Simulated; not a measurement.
# K2Dy2S4, PBE: a self-consistent calculation at fixed positions

Program: an electronic-structure code (development build), plane waves with its own PAW datasets. The cell matches entry 2020012 of the Crystallography Open Database, at 0.998 times its volume per atom.

## Input

Lengths are in Å, energies in eV and positions fractional. Keys for the starting density, mixing and convergence are left out.

```yaml
crystal:
  lattice:
    - [2.01461596, 1.16313526, 7.29256496]
    - [-2.01461596, 1.16313526, 7.29256496]
    - [0.0, -4.65256104, 14.58512993]
  atoms:
    - { symbol: K, position: [0.0, 0.0, 0.0] }
    - { symbol: K, position: [0.0, 0.0, 0.5] }
    - { symbol: Dy, position: [0.5, 0.5, 0.25], spin: 5.0 }
    - { symbol: Dy, position: [0.5, 0.5, 0.75], spin: -5.0 }
    - { symbol: S, position: [0.2345, 0.2345, 0.11725] }
    - { symbol: S, position: [0.2345, 0.2345, 0.61725] }
    - { symbol: S, position: [0.7655, 0.7655, 0.38275] }
    - { symbol: S, position: [0.7655, 0.7655, 0.88275] }
kpoints:
  mp_grid: { grid: [5, 5, 3], shift: [0.0, 0.0, 0.5] }
magnetization:
  spin_polarized: true
scf:
  occupations: { method: methfessel_paxton, width: 0.0179 }
hamiltonian:
  pseudopotentials: { kind: paw }
  xc: pbe
basis:
  ecutwfc: 420
```

## Result

- Free energy: -27909.0638 eV per cell, -3488.6330 eV per atom (its zero depends on the PAW datasets)
- Energy extrapolated to zero smearing: -27909.0638 eV per cell
- Valence electrons: 82
- k-points at the start of the run: 38 (the crystal's symmetry wasn't imposed)
- Spin: collinear
- Total spin moment of the cell: about 0.0 μB

Electrons near each atom are the smooth valence density's integral over a sphere (radii in Å: K 1.40, Dy 1.40, S 1.32). The spheres may overlap, only waves up to 11 Å⁻¹ are summed, and the values aren't ionic charges. The spin moments are the program's own, from other spheres that don't overlap.

| Atom | Electrons | Spin moment, μB |
|---|---|---|
| K 1 | 7.87 | 0.00 |
| K 2 | 7.87 | 0.00 |
| Dy 3 | 17.73 | 4.82 |
| Dy 4 | 17.73 | -4.82 |
| S 5 | 5.39 | 0.01 |
| S 6 | 5.39 | -0.01 |
| S 7 | 5.39 | 0.01 |
| S 8 | 5.39 | -0.01 |

Long-wave Fourier components of the smooth valence density, as its integral over the cell times exp(-iG·r), in electrons:

| h k l | d, Å | Re | Im |
|---|---|---|---|
| 1 1 2 | 7.293 | -26.4 | 0.00 |
| 2 2 4 | 3.646 | 28.1 | 0.00 |
| 0 1 0 | 3.446 | -14.7 | 0.00 |
| 1 0 0 | 3.446 | -14.7 | 0.00 |
| 0 0 2 | 3.446 | -14.7 | 0.00 |
| 0 1 2 | 3.324 | 25.4 | 0.00 |
| 1 0 2 | 3.324 | 25.4 | 0.00 |
| 1 1 0 | 3.324 | 25.4 | 0.00 |
| 1 1 4 | 2.942 | 44.3 | 0.00 |
| 1 2 2 | 2.942 | 44.3 | 0.00 |
| 2 1 2 | 2.942 | 44.3 | 0.00 |
| 2 1 4 | 2.728 | -9.98 | 0.00 |
| 1 2 4 | 2.728 | -9.93 | 0.00 |
| 2 2 2 | 2.728 | -9.93 | 0.00 |

This state isn't known to be the ground state. An open f shell has many self-consistent states, and a run often ends in a higher one.
